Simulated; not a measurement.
# SrBa2Re2S5, PBE: a self-consistent calculation at fixed positions

Program: an electronic-structure code (development build), plane waves with its own PAW datasets. The cell is a known structure type with other elements put in, at an estimated volume. It was generated, and needn't be a real material.

## Input

Lengths are in Å, energies in eV and positions fractional. Keys for the starting density, mixing and convergence are left out.

```yaml
crystal:
  lattice:
    - [0.0, 4.143558, 0.0]
    - [6.826366, -2.071779, 0.0]
    - [-2.714046, 2.071779, -8.472373]
  atoms:
    - { symbol: Sr, position: [0.0, 0.0, 0.0] }
    - { symbol: Ba, position: [0.17549, 0.65858, 0.3076] }
    - { symbol: Ba, position: [0.82451, 0.34142, 0.6924] }
    - { symbol: Re, position: [0.55513, 0.81054, 0.70028] }
    - { symbol: Re, position: [0.44487, 0.18946, 0.29972] }
    - { symbol: S, position: [0.14893, 0.9839, 0.68604] }
    - { symbol: S, position: [0.85107, 0.0161, 0.31396] }
    - { symbol: S, position: [0.38445, 0.70392, 0.93502] }
    - { symbol: S, position: [0.61555, 0.29608, 0.06498] }
    - { symbol: S, position: [0.5, 0.5, 0.5] }
kpoints:
  mp_grid: { grid: [5, 3, 2], shift: [0.0, 0.0, 0.5] }
magnetization:
  spin_polarized: false
scf:
  occupations: { method: fermi_dirac, width: 0.0965 }
  lower_state_search: "off"
hamiltonian:
  pseudopotentials: { kind: paw }
  xc: pbe
basis:
  ecutwfc: 420
```

## Result

- Free energy: -41699.0575 eV per cell, -4169.9058 eV per atom (its zero depends on the PAW datasets)
- Energy extrapolated to zero smearing: -41698.9623 eV per cell
- Valence electrons: 90
- k-points at the start of the run: 15
- Spin: not polarised

Electrons near each atom are the smooth valence density's integral over a sphere (radii in Å: Sr 1.40, Ba 1.40, Re 1.40, S 1.32). The spheres may overlap, only waves up to 11 Å⁻¹ are summed, and the values aren't ionic charges.

| Atom | Electrons |
|---|---|
| Sr 1 | 8.27 |
| Ba 2 | 7.38 |
| Ba 3 | 7.38 |
| Re 4 | 13.66 |
| Re 5 | 13.66 |
| S 6 | 5.49 |
| S 7 | 5.49 |
| S 8 | 5.38 |
| S 9 | 5.38 |
| S 10 | 5.65 |

Long-wave Fourier components of the smooth valence density, as its integral over the cell times exp(-iG·r), in electrons:

| h k l | d, Å | Re | Im |
|---|---|---|---|
| 0 0 1 | 8.472 | -5.24 | 0.00 |
| 0 1 0 | 6.501 | 11.7 | 0.00 |
| 0 1 -1 | 6.141 | 22.1 | 0.00 |
| 0 1 1 | 4.533 | -9.52 | 0.00 |
| 0 0 2 | 4.236 | -15.3 | 0.00 |
| 0 1 -2 | 4.180 | -7.17 | 0.00 |
| 1 0 0 | 3.926 | -13.7 | 0.00 |
| 1 -1 1 | 3.926 | -13.7 | 0.00 |
| 1 0 1 | 3.769 | -0.25 | 0.00 |
| 1 -1 0 | 3.769 | -0.25 | 0.00 |
| 0 2 -1 | 3.402 | 19.2 | 0.00 |
| 1 0 -1 | 3.386 | 13.2 | 0.00 |
| 1 -1 2 | 3.386 | 13.2 | 0.00 |
| 0 2 0 | 3.251 | -7.04 | 0.00 |

This state isn't known to be the ground state.
